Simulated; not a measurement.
# SrCd2Te2, PBE: a self-consistent calculation at fixed positions

Program: an electronic-structure code (development build), plane waves with its own PAW datasets. The cell is a known structure type with other elements put in, then strained and with its atoms displaced. It was generated, and needn't be a real material.

## Input

Lengths are in Å, energies in eV and positions fractional. Keys for the starting density, mixing and convergence are left out.

```yaml
crystal:
  lattice:
    - [2.380664, 4.153348, -0.004113]
    - [-2.391431, 4.159565, -0.014145]
    - [0.016663, -0.017509, 7.908199]
  atoms:
    - { symbol: Sr, position: [0.000943, 0.993667, 0.991987] }
    - { symbol: Cd, position: [0.314117, 0.337253, 0.629725] }
    - { symbol: Cd, position: [0.676801, 0.653846, 0.375832] }
    - { symbol: Te, position: [0.331586, 0.327409, 0.250476] }
    - { symbol: Te, position: [0.643368, 0.676129, 0.742279] }
kpoints:
  mp_grid: { grid: [4, 4, 3], shift: [0.5, 0.0, 0.0] }
magnetization:
  spin_polarized: false
scf:
  occupations: { method: fermi_dirac }
  lower_state_search: "off"
hamiltonian:
  pseudopotentials: { kind: paw }
  xc: pbe
basis:
  ecutwfc: 420
```

## Result

- Free energy: -34015.1195 eV per cell, -6803.0239 eV per atom (its zero depends on the PAW datasets)
- Energy extrapolated to zero smearing: -34015.0470 eV per cell
- Valence electrons: 82
- k-points at the start of the run: 24
- Spin: not polarised

Electrons near each atom are the smooth valence density's integral over a sphere (radii in Å: Sr 1.40, Cd 1.40, Te 1.40). The spheres may overlap, only waves up to 11 Å⁻¹ are summed, and the values aren't ionic charges.

| Atom | Electrons |
|---|---|
| Sr 1 | 8.01 |
| Cd 2 | 18.76 |
| Cd 3 | 18.74 |
| Te 4 | 14.16 |
| Te 5 | 14.19 |

Long-wave Fourier components of the smooth valence density, as its integral over the cell times exp(-iG·r), in electrons:

| h k l | d, Å | Re | Im |
|---|---|---|---|
| 0 0 1 | 7.908 | -18.3 | 0.87 |
| 1 1 0 | 4.156 | -22.2 | -1.52 |
| 0 1 0 | 4.143 | -22.0 | -0.12 |
| 1 0 0 | 4.134 | -20.3 | -1.47 |
| 0 0 2 | 3.954 | -17.8 | -0.41 |
| 1 1 -1 | 3.686 | 16.2 | 1.24 |
| 0 1 -1 | 3.679 | 18.8 | -1.04 |
| 1 1 1 | 3.672 | 18.0 | 1.96 |
| 1 0 1 | 3.666 | 16.2 | -1.25 |
| 1 0 -1 | 3.661 | 13.3 | 0.22 |
| 0 1 1 | 3.661 | 16.0 | 0.60 |
| 1 1 -2 | 2.871 | -7.78 | -2.07 |
| 0 1 -2 | 2.869 | 33.9 | 0.70 |
| 1 0 2 | 2.860 | -8.37 | 1.89 |

This state isn't known to be the ground state.
